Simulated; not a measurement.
# Tl4S8Cr4, PBE: a self-consistent calculation at fixed positions

Program: an electronic-structure code (development build), plane waves with its own PAW datasets. The cell is a slab in vacuum. It was generated, and needn't be a real material.

## Input

Lengths are in Å, energies in eV and positions fractional. Keys for the starting density, mixing and convergence are left out.

```yaml
crystal:
  lattice:
    - [7.58484, 0.0, 0.0]
    - [-0.799008, -6.107698, 0.0]
    - [0.0, 0.0, 23.69656102]
  atoms:
    - { symbol: Tl, position: [0.535195, 0.874594, 0.40307131], spin: 0.0 }
    - { symbol: Tl, position: [0.583179, 0.375708, 0.46822141], spin: 0.0 }
    - { symbol: Tl, position: [0.650592, 0.880342, 0.54229764], spin: 0.0 }
    - { symbol: Tl, position: [0.694126, 0.412426, 0.61520585], spin: 0.0 }
    - { symbol: S, position: [0.841585, 0.256348, 0.37698275], spin: 0.0 }
    - { symbol: S, position: [0.904467, 0.781477, 0.44732368], spin: 0.0 }
    - { symbol: S, position: [0.951282, 0.275346, 0.51763909], spin: 0.0 }
    - { symbol: S, position: [0.031245, 0.775449, 0.59008714], spin: 0.0 }
    - { symbol: Cr, position: [0.005187, 0.950286, 0.35870184], spin: 3.0 }
    - { symbol: Cr, position: [0.064138, 0.480881, 0.44017061], spin: 3.0 }
    - { symbol: Cr, position: [0.125936, 0.970259, 0.51082607], spin: 3.0 }
    - { symbol: Cr, position: [0.171343, 0.478664, 0.57801197], spin: 3.0 }
    - { symbol: S, position: [0.229761, 0.154594, 0.42085904], spin: 0.0 }
    - { symbol: S, position: [0.27813, 0.681186, 0.4954142], spin: 0.0 }
    - { symbol: S, position: [0.324803, 0.177936, 0.56962931], spin: 0.0 }
    - { symbol: S, position: [0.378682, 0.661542, 0.64129816], spin: 0.0 }
kpoints:
  mp_grid: { grid: [3, 3, 1], shift: [0.5, 0.5, 0.0] }
magnetization:
  spin_polarized: true
scf:
  occupations: { method: cold, width: 0.0305 }
hamiltonian:
  pseudopotentials: { kind: paw }
  xc: pbe
efield:
  axis: 3
  dipole_correction: true
basis:
  ecutwfc: 420
```

## Result

- Free energy: -66507.3689 eV per cell, -4156.7106 eV per atom (its zero depends on the PAW datasets)
- Energy extrapolated to zero smearing: -66507.3696 eV per cell
- Valence electrons: 156
- k-points at the start of the run: 5
- Spin: collinear
- Total spin moment of the cell: about 12.0 μB

Electrons near each atom are the smooth valence density's integral over a sphere (radii in Å: Tl 1.40, S 1.32, Cr 1.40). The spheres may overlap, only waves up to 11 Å⁻¹ are summed, and the values aren't ionic charges. The spin moments are the program's own, from other spheres that don't overlap.

| Atom | Electrons | Spin moment, μB |
|---|---|---|
| Tl 1 | 11.17 | 0.02 |
| Tl 2 | 11.18 | 0.01 |
| Tl 3 | 11.17 | 0.02 |
| Tl 4 | 11.14 | 0.00 |
| S 5 | 5.22 | -0.12 |
| S 6 | 5.39 | -0.13 |
| S 7 | 5.40 | -0.08 |
| S 8 | 5.34 | -0.13 |
| Cr 9 | 12.97 | 3.39 |
| Cr 10 | 13.32 | 2.76 |
| Cr 11 | 13.60 | 2.38 |
| Cr 12 | 13.47 | 2.38 |
| S 13 | 5.30 | -0.12 |
| S 14 | 5.47 | -0.09 |
| S 15 | 5.32 | -0.11 |
| S 16 | 5.10 | -0.22 |

Long-wave Fourier components of the smooth valence density, as its integral over the cell times exp(-iG·r), in electrons:

| h k l | d, Å | Re | Im |
|---|---|---|---|
| 0 0 1 | 23.697 | -134 | -4.46 |
| 0 0 2 | 11.848 | 79.9 | 5.25 |
| 0 0 3 | 7.899 | -22.3 | -1.70 |
| 1 0 0 | 7.521 | 19.1 | -8.61 |
| 1 0 1 | 7.168 | -12.2 | -2.05 |
| 1 0 -1 | 7.168 | -19.5 | 20.3 |
| 1 0 2 | 6.350 | 3.04 | 2.83 |
| 1 0 -2 | 6.350 | 13.8 | -22.9 |
| 0 1 0 | 6.108 | -0.99 | 4.67 |
| 0 0 4 | 5.924 | -14.1 | -3.28 |
| 0 1 1 | 5.914 | 2.12 | -21.7 |
| 0 1 -1 | 5.914 | 1.62 | 15.1 |
| 1 0 3 | 5.447 | 3.27 | 6.07 |
| 1 0 -3 | 5.447 | -6.69 | 14.0 |

This state isn't known to be the ground state.
